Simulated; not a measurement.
# TiS4Li2, a composed functional: a self-consistent calculation at fixed positions

Program: an electronic-structure code (development build), plane waves with its own PAW datasets. The cell is a crystal's, with a point defect. It was generated, and needn't be a real material.

## Input

Lengths are in Å, energies in eV and positions fractional. Keys for the starting density, mixing and convergence are left out.

```yaml
crystal:
  lattice:
    - [5.228018, 3.08207, 0.018051]
    - [-1.701868, 3.011394, -0.114358]
    - [0.118435, -0.167849, 6.117057]
  atoms:
    - { symbol: Ti, position: [0.024058, 0.998382, 0.973821] }
    - { symbol: S, position: [0.13582, 0.470732, 0.213965] }
    - { symbol: S, position: [0.649104, 0.007336, 0.24142] }
    - { symbol: S, position: [0.340747, 0.021974, 0.776366] }
    - { symbol: S, position: [0.831764, 0.526394, 0.750918] }
    - { symbol: Li, position: [0.99221, 0.02951, 0.507837] }
    - { symbol: Li, position: [0.513638, 0.493595, 0.47145] }
kpoints:
  mp_grid: { grid: [3, 5, 3], shift: [0.0, 0.0, 0.0] }
magnetization:
  spin_polarized: false
scf:
  occupations: { method: fermi_dirac }
  lower_state_search: "off"
hamiltonian:
  pseudopotentials: { kind: paw }
  xc:
    exchange: { pbe: { weight: 1.0, kappa: 0.69, mu: 0.2318 } }
    correlation: { pbe: { weight: 1.0, beta: 0.0584 } }
basis:
  ecutwfc: 420
```

## Result

- Free energy: -6535.4051 eV per cell, -933.6293 eV per atom (its zero depends on the PAW datasets)
- Energy extrapolated to zero smearing: -6535.3128 eV per cell
- Valence electrons: 42
- k-points at the start of the run: 23
- Spin: not polarised

Electrons near each atom are the smooth valence density's integral over a sphere (radii in Å: Ti 1.40, S 1.32, Li 1.40). The spheres may overlap, only waves up to 11 Å⁻¹ are summed, and the values aren't ionic charges.

| Atom | Electrons |
|---|---|
| Ti 1 | 11.12 |
| S 2 | 5.35 |
| S 3 | 5.07 |
| S 4 | 5.18 |
| S 5 | 5.30 |
| Li 6 | 2.84 |
| Li 7 | 2.86 |

Long-wave Fourier components of the smooth valence density, as its integral over the cell times exp(-iG·r), in electrons:

| h k l | d, Å | Re | Im |
|---|---|---|---|
| 0 0 1 | 6.107 | 7.42 | 1.45 |
| 1 0 0 | 6.068 | 10.2 | -0.76 |
| 1 0 1 | 4.319 | 9.28 | -1.08 |
| 1 0 -1 | 4.290 | 8.41 | -4.39 |
| 0 1 0 | 3.453 | 7.95 | -1.04 |
| 0 1 -1 | 3.095 | 7.98 | -1.20 |
| 0 0 2 | 3.053 | 0.17 | 2.28 |
| 2 0 0 | 3.034 | 7.00 | -2.87 |
| 1 1 0 | 3.025 | 3.93 | -1.65 |
| 1 -1 0 | 2.977 | 5.81 | -1.55 |
| 0 1 1 | 2.923 | 6.21 | 1.81 |
| 1 1 -1 | 2.772 | -4.38 | -1.54 |
| 1 -1 1 | 2.743 | 10.4 | 0.59 |
| 1 0 2 | 2.735 | 6.54 | -0.70 |

This state isn't known to be the ground state.
